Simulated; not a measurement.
# Sb2ErMn2, PBE: a self-consistent calculation at fixed positions

Program: an electronic-structure code (development build), plane waves with its own PAW datasets. The cell is a known structure type with other elements put in, then strained and with its atoms displaced. It was generated, and needn't be a real material.

## Input

Lengths are in Å, energies in eV and positions fractional. Keys for the starting density, mixing and convergence are left out.

```yaml
crystal:
  lattice:
    - [2.148574, 3.665593, 0.027527]
    - [-2.012321, 3.586928, 0.074213]
    - [-0.078681, 0.098995, 7.19442]
  atoms:
    - { symbol: Sb, position: [0.332073, 0.337662, 0.25355] }
    - { symbol: Sb, position: [0.672798, 0.642352, 0.754665] }
    - { symbol: Er, position: [0.005652, 0.009789, 0.997466] }
    - { symbol: Mn, position: [0.332749, 0.32855, 0.622418] }
    - { symbol: Mn, position: [0.664371, 0.666085, 0.373306] }
kpoints:
  mp_grid: { grid: [5, 5, 3], shift: [0.5, 0.5, 0.5] }
magnetization:
  spin_polarized: false
scf:
  occupations: { method: fermi_dirac }
  lower_state_search: "off"
hamiltonian:
  pseudopotentials: { kind: paw }
  xc: pbe
basis:
  ecutwfc: 420
```

## Result

- Free energy: -32852.0608 eV per cell, -6570.4122 eV per atom (its zero depends on the PAW datasets)
- Energy extrapolated to zero smearing: -32851.6471 eV per cell
- Valence electrons: 82
- k-points at the start of the run: 38
- Spin: not polarised

Electrons near each atom are the smooth valence density's integral over a sphere (radii in Å: Sb 1.40, Er 1.40, Mn 1.40). The spheres may overlap, only waves up to 11 Å⁻¹ are summed, and the values aren't ionic charges.

| Atom | Electrons |
|---|---|
| Sb 1 | 13.43 |
| Sb 2 | 13.41 |
| Er 3 | 20.09 |
| Mn 4 | 14.43 |
| Mn 5 | 14.45 |

Long-wave Fourier components of the smooth valence density, as its integral over the cell times exp(-iG·r), in electrons:

| h k l | d, Å | Re | Im |
|---|---|---|---|
| 0 0 1 | 7.191 | 0.39 | 0.05 |
| 1 0 0 | 3.667 | -5.32 | -0.53 |
| 1 1 0 | 3.623 | -4.57 | -2.32 |
| 0 0 2 | 3.595 | -4.11 | 1.58 |
| 0 1 0 | 3.548 | -6.74 | -1.91 |
| 1 0 -1 | 3.275 | 26.4 | -0.59 |
| 1 1 1 | 3.273 | 26.8 | -1.10 |
| 1 0 1 | 3.259 | 19.7 | 0.88 |
| 0 1 1 | 3.225 | 20.6 | -0.64 |
| 1 1 -1 | 3.199 | 19.1 | -2.70 |
| 0 1 -1 | 3.141 | 24.0 | 0.15 |
| 1 1 2 | 2.589 | 36.2 | -0.02 |
| 1 0 -2 | 2.575 | 36.6 | -0.88 |
| 0 1 2 | 2.569 | 5.57 | -1.00 |

This state isn't known to be the ground state.
